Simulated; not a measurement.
# InLi2Ag, r2SCAN: a self-consistent calculation at fixed positions

Program: an electronic-structure code (development build), plane waves with its own PAW datasets. The cell is a known structure type with other elements put in, at an estimated volume. It was generated, and needn't be a real material.

## Input

Lengths are in Å, energies in eV and positions fractional. Keys for the starting density, mixing and convergence are left out.

```yaml
crystal:
  lattice:
    - [0.0, 3.267668, 3.267668]
    - [3.267668, 0.0, 3.267668]
    - [3.267668, 3.267668, 0.0]
  atoms:
    - { symbol: In, position: [0.0, 0.0, 0.0] }
    - { symbol: Li, position: [0.25, 0.25, 0.25] }
    - { symbol: Ag, position: [0.75, 0.75, 0.75] }
    - { symbol: Li, position: [0.5, 0.5, 0.5] }
kpoints:
  mp_grid: { grid: [5, 5, 5], shift: [0.0, 0.0, 0.0] }
magnetization:
  spin_polarized: false
scf:
  occupations: { method: fermi_dirac }
  lower_state_search: "off"
hamiltonian:
  pseudopotentials: { kind: paw }
  xc: r2scan
basis:
  ecutwfc: 500
```

## Result

- Free energy: -13627.2834 eV per cell, -3406.8209 eV per atom (its zero depends on the PAW datasets)
- Energy extrapolated to zero smearing: -13627.2549 eV per cell
- Valence electrons: 38
- k-points at the start of the run: 10
- Spin: not polarised

Electrons near each atom are the smooth valence density's integral over a sphere (radii in Å: In 1.40, Li 1.40, Ag 1.40). The spheres may overlap, only waves up to 11 Å⁻¹ are summed, and the values aren't ionic charges.

| Atom | Electrons |
|---|---|
| In 1 | 11.53 |
| Li 2 | 2.69 |
| Ag 3 | 18.14 |
| Li 4 | 2.66 |

Long-wave Fourier components of the smooth valence density, as its integral over the cell times exp(-iG·r), in electrons:

| h k l | d, Å | Re | Im |
|---|---|---|---|
| 0 0 1 | 3.773 | 6.91 | 12.5 |
| 0 1 0 | 3.773 | 6.91 | 12.5 |
| 1 0 0 | 3.773 | 6.91 | 12.5 |
| 1 1 1 | 3.773 | 6.91 | -12.5 |
| 0 1 1 | 3.268 | -5.27 | 0.00 |
| 1 0 1 | 3.268 | -5.27 | 0.00 |
| 1 1 0 | 3.268 | -5.27 | 0.00 |
| 0 1 -1 | 2.311 | 18.8 | 0.00 |
| 1 0 -1 | 2.311 | 18.8 | 0.00 |
| 1 1 2 | 2.311 | 18.8 | 0.00 |
| 1 2 1 | 2.311 | 18.8 | 0.00 |
| 1 -1 0 | 2.311 | 18.8 | 0.00 |
| 2 1 1 | 2.311 | 18.8 | 0.00 |
| 0 1 2 | 1.970 | 3.15 | -6.67 |

This state isn't known to be the ground state.
